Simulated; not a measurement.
# Be8B2, PBE: a self-consistent calculation at fixed positions

Program: an electronic-structure code (development build), plane waves with its own PAW datasets. The cell is disordered. It was generated, and needn't be a real material.

## Input

Lengths are in Å, energies in eV and positions fractional. Keys for the starting density, mixing and convergence are left out.

```yaml
crystal:
  lattice:
    - [4.850495, 0.664837, 0.055205]
    - [0.183054, 4.936326, 0.4919]
    - [-0.131694, -0.731864, 3.465013]
  atoms:
    - { symbol: Be, position: [0.546437, 0.642905, 0.614065] }
    - { symbol: Be, position: [0.769974, 0.992224, 0.635131] }
    - { symbol: Be, position: [0.176414, 0.868107, 0.409269] }
    - { symbol: Be, position: [0.069675, 0.690322, 0.872713] }
    - { symbol: B, position: [0.624624, 0.825639, 0.135986] }
    - { symbol: B, position: [0.870017, 0.364899, 0.805545] }
    - { symbol: Be, position: [0.923613, 0.542893, 0.33791] }
    - { symbol: Be, position: [0.27965, 0.27373, 0.483029] }
    - { symbol: Be, position: [0.274377, 0.052137, 0.946337] }
    - { symbol: Be, position: [0.651103, 0.261059, 0.214901] }
kpoints:
  mp_grid: { grid: [4, 4, 5], shift: [0.0, 0.5, 0.5] }
magnetization:
  spin_polarized: false
scf:
  occupations: { method: fermi_dirac }
  lower_state_search: "off"
hamiltonian:
  pseudopotentials: { kind: paw }
  xc: pbe
basis:
  ecutwfc: 420
```

## Result

- Free energy: -1049.4049 eV per cell, -104.9405 eV per atom (its zero depends on the PAW datasets)
- Energy extrapolated to zero smearing: -1049.3715 eV per cell
- Valence electrons: 22
- k-points at the start of the run: 40
- Spin: not polarised

Electrons near each atom are the smooth valence density's integral over a sphere (radii in Å: Be 1.31, B 1.15). The spheres may overlap, only waves up to 11 Å⁻¹ are summed, and the values aren't ionic charges.

| Atom | Electrons |
|---|---|
| Be 1 | 2.40 |
| Be 2 | 2.39 |
| Be 3 | 2.43 |
| Be 4 | 2.42 |
| B 5 | 2.81 |
| B 6 | 2.87 |
| Be 7 | 2.75 |
| Be 8 | 2.16 |
| Be 9 | 2.38 |
| Be 10 | 2.27 |

Long-wave Fourier components of the smooth valence density, as its integral over the cell times exp(-iG·r), in electrons:

| h k l | d, Å | Re | Im |
|---|---|---|---|
| 0 1 0 | 4.864 | 0.15 | 0.93 |
| 1 0 0 | 4.820 | 0.62 | 2.20 |
| 1 1 0 | 3.753 | -1.62 | -1.93 |
| 0 0 1 | 3.520 | 0.04 | 0.23 |
| 1 -1 0 | 3.168 | -1.40 | -0.36 |
| 0 1 -1 | 3.001 | -0.49 | 0.95 |
| 1 0 -1 | 2.892 | -0.06 | -0.72 |
| 1 0 1 | 2.796 | -0.19 | 1.95 |
| 0 1 1 | 2.723 | 1.23 | -0.50 |
| 1 1 -1 | 2.716 | -1.30 | -1.51 |
| 1 1 1 | 2.441 | 0.11 | 0.25 |
| 0 2 0 | 2.432 | -0.70 | 1.29 |
| 2 0 0 | 2.410 | -0.56 | -0.35 |
| 1 -1 1 | 2.407 | -0.57 | -0.37 |

This state isn't known to be the ground state.
